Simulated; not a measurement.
# Pd6Bi4V2, r2SCAN with spin-orbit coupling: a self-consistent calculation at fixed positions

Program: an electronic-structure code (development build), plane waves with its own PAW datasets. The cell is a known structure type with other elements put in, at an estimated volume. It was generated, and needn't be a real material.

## Input

Lengths are in Å, energies in eV and positions fractional. Keys for the starting density, mixing and convergence are left out.

```yaml
crystal:
  lattice:
    - [5.800075, 3.356188, 0.0]
    - [5.800075, -3.356188, 0.0]
    - [0.0, 0.0, -5.682186]
  atoms:
    - { symbol: Pd, position: [0.946, 0.054, 0.979] }
    - { symbol: Pd, position: [0.054, 0.946, 0.479] }
    - { symbol: Bi, position: [0.6565, 0.9843, 0.693] }
    - { symbol: Bi, position: [0.3435, 0.0157, 0.193] }
    - { symbol: Bi, position: [0.0157, 0.3435, 0.693] }
    - { symbol: Bi, position: [0.9843, 0.6565, 0.193] }
    - { symbol: V, position: [0.291, 0.709, 0.795] }
    - { symbol: V, position: [0.709, 0.291, 0.295] }
    - { symbol: Pd, position: [0.4223, 0.3339, 0.0] }
    - { symbol: Pd, position: [0.5777, 0.6661, 0.5] }
    - { symbol: Pd, position: [0.6661, 0.5777, 0.0] }
    - { symbol: Pd, position: [0.3339, 0.4223, 0.5] }
kpoints:
  mp_grid: { grid: [3, 3, 3], shift: [0.5, 0.5, 0.0] }
magnetization:
  noncollinear: true
  spin_orbit: true
scf:
  occupations: { method: fermi_dirac }
hamiltonian:
  pseudopotentials: { kind: paw_fr }
  xc: r2scan
basis:
  ecutwfc: 500
```

## Result

- Free energy: -97211.2508 eV per cell, -8100.9376 eV per atom (its zero depends on the PAW datasets)
- Energy extrapolated to zero smearing: -97211.0683 eV per cell
- Valence electrons: 194
- k-points at the start of the run: 8
- Spin: spinor wavefunctions, with every site's spin moment under 0.01 μB

Electrons near each atom are the smooth valence density's integral over a sphere (radii in Å: Pd 1.40, Bi 1.40, V 1.40). The spheres may overlap, only waves up to 11 Å⁻¹ are summed, and the values aren't ionic charges.

| Atom | Electrons |
|---|---|
| Pd 1 | 17.58 |
| Pd 2 | 17.58 |
| Bi 3 | 13.03 |
| Bi 4 | 13.03 |
| Bi 5 | 13.03 |
| Bi 6 | 13.03 |
| V 7 | 12.40 |
| V 8 | 12.40 |
| Pd 9 | 17.56 |
| Pd 10 | 17.56 |
| Pd 11 | 17.56 |
| Pd 12 | 17.56 |

Long-wave Fourier components of the smooth valence density, as its integral over the cell times exp(-iG·r), in electrons:

| h k l | d, Å | Re | Im |
|---|---|---|---|
| 1 0 0 | 5.810 | -9.03 | 0.00 |
| 0 1 0 | 5.810 | -9.03 | 0.00 |
| 1 1 0 | 5.800 | 25.7 | 0.00 |
| 0 1 1 | 4.062 | -3.05 | -9.77 |
| 0 1 -1 | 4.062 | 3.05 | -9.77 |
| 1 0 1 | 4.062 | 3.05 | 9.77 |
| 1 0 -1 | 4.062 | -3.05 | 9.77 |
| 1 -1 0 | 3.356 | 30.6 | 0.00 |
| 2 1 0 | 3.350 | 33.9 | 0.00 |
| 1 2 0 | 3.350 | 33.9 | 0.00 |
| 2 0 0 | 2.905 | 14.3 | 0.00 |
| 0 2 0 | 2.905 | 14.3 | 0.00 |
| 2 2 0 | 2.900 | -12.4 | 0.00 |
| 1 -1 1 | 2.890 | -34.7 | -17.0 |

A later search on this cell and these settings reached a lower state, so the state above isn't the ground state.
